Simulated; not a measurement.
# Os2, PBE: a self-consistent calculation at fixed positions

Program: an electronic-structure code (development build), plane waves with its own PAW datasets. The cell is a known structure type with other elements put in, then strained and with its atoms displaced. It was generated, and needn't be a real material.

## Input

Lengths are in Å, energies in eV and positions fractional. Keys for the starting density, mixing and convergence are left out.

```yaml
crystal:
  lattice:
    - [2.494889, -0.004089, -0.024129]
    - [-1.250986, 2.138588, 0.014396]
    - [-0.038939, 0.004344, 3.975218]
  atoms:
    - { symbol: Os, position: [0.304793, 0.594142, 0.284964] }
    - { symbol: Os, position: [0.581707, 0.287237, 0.794453] }
kpoints:
  mp_grid: { grid: [8, 8, 5], shift: [0.5, 0.0, 0.0] }
magnetization:
  spin_polarized: false
scf:
  occupations: { method: fermi_dirac }
  lower_state_search: "off"
hamiltonian:
  pseudopotentials: { kind: paw }
  xc: pbe
basis:
  ecutwfc: 420
```

## Result

- Free energy: -22764.5915 eV per cell, -11382.2958 eV per atom (its zero depends on the PAW datasets)
- Energy extrapolated to zero smearing: -22764.5745 eV per cell
- Valence electrons: 32
- k-points at the start of the run: 160
- Spin: not polarised

Electrons near each atom are the smooth valence density's integral over a sphere (radii in Å: Os 1.40). The spheres may overlap, only waves up to 11 Å⁻¹ are summed, and the values aren't ionic charges.

| Atom | Electrons |
|---|---|
| Os 1 | 16.68 |
| Os 2 | 16.68 |

Long-wave Fourier components of the smooth valence density, as its integral over the cell times exp(-iG·r), in electrons:

| h k l | d, Å | Re | Im |
|---|---|---|---|
| 0 0 1 | 3.975 | 0.67 | -0.17 |
| 1 -1 0 | 2.157 | -3.04 | 0.05 |
| 1 0 0 | 2.151 | -7.07 | -2.64 |
| 0 1 0 | 2.136 | -6.13 | -2.40 |
| 0 0 2 | 1.987 | -8.83 | 4.81 |
| 1 -1 -1 | 1.911 | -8.84 | -2.10 |
| 1 0 -1 | 1.905 | 5.69 | 3.94 |
| 0 1 1 | 1.884 | 7.22 | 0.89 |
| 1 -1 1 | 1.882 | 8.34 | -2.27 |
| 0 1 -1 | 1.880 | -6.14 | -4.40 |
| 1 0 1 | 1.880 | -7.04 | -0.76 |
| 1 -1 -2 | 1.475 | 0.89 | 0.47 |
| 1 0 -2 | 1.471 | 2.17 | 2.49 |
| 0 1 2 | 1.457 | 2.83 | -0.36 |

This state isn't known to be the ground state.
